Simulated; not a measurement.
# In2Br6, PBE: a self-consistent calculation at fixed positions

Program: an electronic-structure code (development build), plane waves with its own PAW datasets. The cell is strained, with displaced atoms. It was generated, and needn't be a real material.

## Input

Lengths are in Å, energies in eV and positions fractional. Keys for the starting density, mixing and convergence are left out.

```yaml
crystal:
  lattice:
    - [6.865082, 0.095005, 0.063305]
    - [3.349337, -5.78748, -0.217787]
    - [2.169808, -0.237934, -6.015469]
  atoms:
    - { symbol: In, position: [0.162383, 0.693307, 0.976843] }
    - { symbol: In, position: [0.817681, 0.353457, 0.027747] }
    - { symbol: Br, position: [0.216183, 0.996315, 0.756931] }
    - { symbol: Br, position: [0.689494, 0.020868, 0.271407] }
    - { symbol: Br, position: [0.877404, 0.662049, 0.775367] }
    - { symbol: Br, position: [0.434465, 0.661147, 0.19221] }
    - { symbol: Br, position: [0.003726, 0.373418, 0.21738] }
    - { symbol: Br, position: [0.582315, 0.349846, 0.758113] }
kpoints:
  mp_grid: { grid: [3, 3, 3], shift: [0.0, 0.5, 0.5] }
magnetization:
  spin_polarized: false
scf:
  occupations: { method: fermi_dirac }
  lower_state_search: "off"
hamiltonian:
  pseudopotentials: { kind: paw }
  xc: pbe
basis:
  ecutwfc: 420
```

## Result

- Free energy: -27897.3079 eV per cell, -3487.1635 eV per atom (its zero depends on the PAW datasets)
- Energy extrapolated to zero smearing: -27897.3078 eV per cell
- Valence electrons: 68
- k-points at the start of the run: 14
- Spin: not polarised

Electrons near each atom are the smooth valence density's integral over a sphere (radii in Å: In 1.40, Br 1.40). The spheres may overlap, only waves up to 11 Å⁻¹ are summed, and the values aren't ionic charges.

| Atom | Electrons |
|---|---|
| In 1 | 11.47 |
| In 2 | 11.95 |
| Br 3 | 6.21 |
| Br 4 | 6.03 |
| Br 5 | 6.18 |
| Br 6 | 6.20 |
| Br 7 | 6.47 |
| Br 8 | 6.07 |

Long-wave Fourier components of the smooth valence density, as the integral over the cell of the density times exp(-iG·r), in electrons:

| h k l | d, Å | Re | Im |
|---|---|---|---|
| 0 0 1 | 6.018 | 25.3 | 0.17 |
| 0 1 0 | 5.816 | -12.1 | 1.88 |
| 1 0 0 | 5.794 | 8.67 | 4.75 |
| 1 1 0 | 5.526 | 11.8 | -4.16 |
| 1 1 1 | 4.952 | 8.94 | -1.34 |
| 1 0 1 | 4.835 | 13.7 | 1.21 |
| 0 1 1 | 4.376 | -14.5 | 3.42 |
| 0 1 -1 | 4.012 | -7.91 | 1.62 |
| 1 0 -1 | 3.726 | 4.28 | -1.44 |
| 1 1 -1 | 3.537 | 11.3 | -3.88 |
| 1 -1 0 | 3.411 | -18.0 | -4.73 |
| 2 1 1 | 3.353 | 13.3 | -1.97 |
| 1 2 0 | 3.248 | -14.5 | 4.02 |
| 2 1 0 | 3.236 | -1.51 | -6.73 |

This state isn't known to be the ground state.
